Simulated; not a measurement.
# Pt2V2, HSE06: a self-consistent calculation at fixed positions

Program: an electronic-structure code (development build), plane waves with its own PAW datasets. The cell matches entry 1538690 of the Crystallography Open Database, at 1.012 times its volume per atom.

## Input

Lengths are in Å, energies in eV and positions fractional. Keys for the starting density, mixing and convergence are left out.

```yaml
crystal:
  lattice:
    - [3.82515808, 0.0, 0.0]
    - [0.0, 3.82515808, 0.0]
    - [0.0, 0.0, 3.89543657]
  atoms:
    - { symbol: Pt, position: [0.0, 0.0, 0.0] }
    - { symbol: Pt, position: [0.5, 0.5, 0.0] }
    - { symbol: V, position: [0.0, 0.5, 0.5], spin: 2.0 }
    - { symbol: V, position: [0.5, 0.0, 0.5], spin: 2.0 }
kpoints:
  mp_grid: { grid: [5, 5, 5], shift: [0, 0, 0] }
magnetization:
  spin_polarized: true
scf:
  occupations: { method: fermi_dirac, width: 0.0385 }
hamiltonian:
  pseudopotentials: { kind: paw }
  xc: hse06
basis:
  ecutwfc: 420
```

## Result

- Free energy: -30875.3779 eV per cell, -7718.8445 eV per atom (its zero depends on the PAW datasets)
- Energy extrapolated to zero smearing: -30875.3738 eV per cell
- Valence electrons: 62
- k-points at the start of the run: 18
- Spin: collinear
- Total spin moment of the cell: about 0.0 μB

Electrons near each atom are the smooth valence density's integral over a sphere (radii in Å: Pt 1.40, V 1.40). The spheres may overlap, only waves up to 11 Å⁻¹ are summed, and the values aren't ionic charges. The spin moments are the program's own, from other spheres that don't overlap.

| Atom | Electrons | Spin moment, μB |
|---|---|---|
| Pt 1 | 17.30 | 0.00 |
| Pt 2 | 17.30 | 0.00 |
| V 3 | 12.30 | -1.79 |
| V 4 | 12.30 | 1.79 |

Long-wave Fourier components of the smooth valence density, as its integral over the cell times exp(-iG·r), in electrons:

| h k l | d, Å | Re | Im |
|---|---|---|---|
| 0 0 1 | 3.895 | 6.88 | 0.00 |
| 1 1 0 | 2.705 | 4.19 | 0.00 |
| 1 -1 0 | 2.705 | 4.19 | 0.00 |
| 1 1 1 | 2.222 | 27.7 | 0.00 |
| 1 1 -1 | 2.222 | 27.7 | 0.00 |
| 1 -1 1 | 2.222 | 27.7 | 0.00 |
| 1 -1 -1 | 2.222 | 27.7 | 0.00 |
| 0 0 2 | 1.948 | 23.1 | 0.00 |
| 0 2 0 | 1.913 | 22.5 | 0.00 |
| 2 0 0 | 1.913 | 22.5 | 0.00 |
| 0 2 1 | 1.717 | 0.04 | 0.00 |
| 0 2 -1 | 1.717 | 0.04 | 0.00 |
| 2 0 1 | 1.717 | 0.04 | 0.00 |
| 2 0 -1 | 1.717 | 0.04 | 0.00 |

This state isn't known to be the ground state.
